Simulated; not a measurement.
# Se4Cu6K2, a composed functional: a self-consistent calculation at fixed positions

Program: an electronic-structure code (development build), plane waves with its own PAW datasets. The cell is a known structure type with other elements put in, at an estimated volume. It was generated, and needn't be a real material.

## Input

Lengths are in Å, energies in eV and positions fractional. Keys for the starting density, mixing and convergence are left out.

```yaml
crystal:
  lattice:
    - [0.0, 4.199254, 0.0]
    - [8.044985, -2.099627, 0.0]
    - [3.153685, 0.0, -7.860879]
  atoms:
    - { symbol: Se, position: [0.5213, 0.0426, 0.7577] }
    - { symbol: Se, position: [0.4787, 0.9574, 0.2423] }
    - { symbol: Cu, position: [0.5843, 0.1686, 0.3976] }
    - { symbol: Cu, position: [0.4157, 0.8314, 0.6024] }
    - { symbol: Se, position: [0.7983, 0.5966, 0.6939] }
    - { symbol: Se, position: [0.2017, 0.4034, 0.3061] }
    - { symbol: K, position: [0.1336, 0.2672, 0.9554] }
    - { symbol: K, position: [0.8664, 0.7328, 0.0446] }
    - { symbol: Cu, position: [0.9304, 0.8608, 0.4136] }
    - { symbol: Cu, position: [0.0696, 0.1392, 0.5864] }
    - { symbol: Cu, position: [0.6959, 0.3918, 0.5289] }
    - { symbol: Cu, position: [0.3041, 0.6082, 0.4711] }
kpoints:
  mp_grid: { grid: [5, 3, 3], shift: [0.5, 0.0, 0.5] }
magnetization:
  spin_polarized: false
scf:
  occupations: { method: cold, width: 0.0299 }
  lower_state_search: "off"
hamiltonian:
  pseudopotentials: { kind: paw }
  xc: { exchange: r2scan, correlation: pbe }
basis:
  ecutwfc: 500
```

## Result

- Free energy: -64785.0433 eV per cell, -5398.7536 eV per atom (its zero depends on the PAW datasets)
- Energy extrapolated to zero smearing: -64785.0433 eV per cell
- Valence electrons: 196
- k-points at the start of the run: 23
- Spin: not polarised

Electrons near each atom are the smooth valence density's integral over a sphere (radii in Å: Se 1.40, Cu 1.40, K 1.40). The spheres may overlap, only waves up to 11 Å⁻¹ are summed, and the values aren't ionic charges.

| Atom | Electrons |
|---|---|
| Se 1 | 15.14 |
| Se 2 | 15.14 |
| Cu 3 | 18.52 |
| Cu 4 | 18.52 |
| Se 5 | 15.07 |
| Se 6 | 15.07 |
| K 7 | 7.80 |
| K 8 | 7.80 |
| Cu 9 | 18.50 |
| Cu 10 | 18.50 |
| Cu 11 | 18.43 |
| Cu 12 | 18.43 |

Long-wave Fourier components of the smooth valence density, as its integral over the cell times exp(-iG·r), in electrons:

| h k l | d, Å | Re | Im |
|---|---|---|---|
| 0 0 1 | 7.861 | -89.5 | 0.00 |
| 0 1 0 | 7.466 | 15.4 | 0.00 |
| 0 1 1 | 6.831 | -2.34 | 0.00 |
| 0 1 -1 | 4.622 | 5.70 | 0.00 |
| 0 1 2 | 4.178 | -4.49 | 0.00 |
| 1 0 0 | 4.043 | -18.8 | 0.00 |
| 1 -1 0 | 4.043 | -18.8 | 0.00 |
| 0 2 1 | 3.998 | 26.8 | 0.00 |
| 0 0 2 | 3.930 | 19.9 | 0.00 |
| 1 0 1 | 3.752 | -0.22 | 0.00 |
| 1 -1 -1 | 3.752 | -0.22 | 0.00 |
| 0 2 0 | 3.733 | 2.82 | 0.00 |
| 1 0 -1 | 3.456 | 22.4 | 0.00 |
| 1 -1 1 | 3.456 | 22.4 | 0.00 |

This state isn't known to be the ground state.
